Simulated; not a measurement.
# Ti2Sb2, PBE: a self-consistent calculation at fixed positions

Program: an electronic-structure code (development build), plane waves with its own PAW datasets. The cell is a known structure type with other elements put in, at an estimated volume. It was generated, and needn't be a real material.

## Input

Lengths are in Å, energies in eV and positions fractional. Keys for the starting density, mixing and convergence are left out.

```yaml
crystal:
  lattice:
    - [5.63569232, 2.81784616, 2.81784616]
    - [2.81784616, 5.63569232, 2.81784616]
    - [2.81784616, 2.81784616, 5.63569232]
  atoms:
    - { symbol: Ti, position: [0.0, 0.0, 0.0], spin: 1.0 }
    - { symbol: Ti, position: [0.5, 0.5, 0.5], spin: -1.0 }
    - { symbol: Sb, position: [0.25, 0.25, 0.25] }
    - { symbol: Sb, position: [0.75, 0.75, 0.75] }
kpoints:
  mp_grid: { grid: [5, 5, 5], shift: [0.0, 0.0, 0.0] }
magnetization:
  spin_polarized: true
scf:
  occupations: { method: fermi_dirac, width: 0.0605 }
hamiltonian:
  pseudopotentials: { kind: paw }
  xc: pbe
basis:
  ecutwfc: 420
```

## Result

- Free energy: -17969.5479 eV per cell, -4492.3870 eV per atom (its zero depends on the PAW datasets)
- Energy extrapolated to zero smearing: -17969.5211 eV per cell
- Valence electrons: 54
- k-points at the start of the run: 19
- Spin: collinear
- Total spin moment of the cell: about 0.0 μB

Electrons near each atom are the smooth valence density's integral over a sphere (radii in Å: Ti 1.40, Sb 1.40). The spheres may overlap, only waves up to 11 Å⁻¹ are summed, and the values aren't ionic charges. The spin moments are the program's own, from other spheres that don't overlap.

| Atom | Electrons | Spin moment, μB |
|---|---|---|
| Ti 1 | 10.78 | 0.43 |
| Ti 2 | 10.78 | -0.43 |
| Sb 3 | 13.32 | 0.00 |
| Sb 4 | 13.32 | 0.00 |

Long-wave Fourier components of the smooth valence density, as the integral over the cell of the density times exp(-iG·r), in electrons:

| h k l | d, Å | Re | Im |
|---|---|---|---|
| 0 1 1 | 3.254 | -3.57 | 0.00 |
| 1 1 0 | 3.254 | -3.57 | 0.00 |
| 2 2 2 | 3.254 | -3.57 | 0.00 |
| 1 0 1 | 3.254 | -3.57 | 0.00 |
| 1 1 2 | 2.818 | 30.5 | 0.00 |
| 1 2 1 | 2.818 | 30.5 | 0.00 |
| 2 1 1 | 2.818 | 30.5 | 0.00 |
| 2 3 3 | 1.992 | 21.3 | 0.00 |
| 3 2 3 | 1.992 | 21.3 | 0.00 |
| 3 3 2 | 1.992 | 21.3 | 0.00 |
| 1 0 -1 | 1.992 | 21.3 | 0.00 |
| 1 -1 0 | 1.992 | 21.3 | 0.00 |
| 0 1 -1 | 1.992 | 21.3 | 0.00 |
| 3 3 4 | 1.699 | -1.69 | 0.00 |

This state isn't known to be the ground state.
